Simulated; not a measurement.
# Se2CrK, a composed functional: a self-consistent calculation at fixed positions

Program: an electronic-structure code (development build), plane waves with its own PAW datasets. The cell is strained, with displaced atoms. It was generated, and needn't be a real material.

## Input

Lengths are in Å, energies in eV and positions fractional. Keys for the starting density, mixing and convergence are left out.

```yaml
crystal:
  lattice:
    - [0.021356, 3.898476, -0.035275]
    - [3.322667, -1.930741, -0.028929]
    - [-0.994284, 2.011681, -7.603387]
  atoms:
    - { symbol: Se, position: [0.815778, 0.757003, 0.180862], spin: 0.0 }
    - { symbol: Se, position: [0.249333, 0.29526, 0.786333], spin: 0.0 }
    - { symbol: Cr, position: [0.51484, 0.04394, 0.002396], spin: 3.0 }
    - { symbol: K, position: [0.982745, 0.425824, 0.51601], spin: 0.0 }
kpoints:
  mp_grid: { grid: [5, 5, 3], shift: [0, 0, 0] }
magnetization:
  spin_polarized: true
scf:
  occupations: { method: fermi_dirac, width: 0.1122 }
hamiltonian:
  pseudopotentials: { kind: paw }
  xc: { preset: r2scan0, exx: 0.111 }
basis:
  ecutwfc: 500
```

## Result

- Free energy: -15884.0979 eV per cell, -3971.0245 eV per atom (its zero depends on the PAW datasets)
- Energy extrapolated to zero smearing: -15884.0975 eV per cell
- Valence electrons: 55
- k-points at the start of the run: 38
- Spin: collinear
- Total spin moment of the cell: about 3.0 μB

Electrons near each atom are the smooth valence density's integral over a sphere (radii in Å: Se 1.40, Cr 1.40, K 1.40). The spheres may overlap, only waves up to 11 Å⁻¹ are summed, and the values aren't ionic charges. The spin moments are the program's own, from other spheres that don't overlap.

| Atom | Electrons | Spin moment, μB |
|---|---|---|
| Se 1 | 15.10 | -0.15 |
| Se 2 | 15.08 | -0.17 |
| Cr 3 | 12.85 | 3.13 |
| K 4 | 7.90 | -0.01 |

Long-wave Fourier components of the smooth valence density, as its integral over the cell times exp(-iG·r), in electrons:

| h k l | d, Å | Re | Im |
|---|---|---|---|
| 0 0 1 | 7.598 | 14.7 | 1.64 |
| 0 0 2 | 3.799 | -2.92 | -5.55 |
| 1 0 0 | 3.329 | 0.37 | 0.53 |
| 1 -1 1 | 3.314 | -4.73 | -4.07 |
| 0 1 0 | 3.310 | 1.82 | -4.71 |
| 1 0 1 | 3.267 | 7.65 | -1.31 |
| 1 -1 0 | 3.212 | 7.07 | -0.77 |
| 0 1 -1 | 3.175 | -7.61 | 6.23 |
| 0 1 1 | 2.912 | 32.6 | -2.04 |
| 1 -1 2 | 2.889 | -32.9 | -2.13 |
| 1 0 -1 | 2.870 | -31.1 | 5.21 |
| 1 0 2 | 2.755 | 4.92 | 0.69 |
| 1 -1 -1 | 2.697 | 8.20 | -4.68 |
| 0 1 -2 | 2.655 | -4.85 | -1.11 |

This state isn't known to be the ground state.
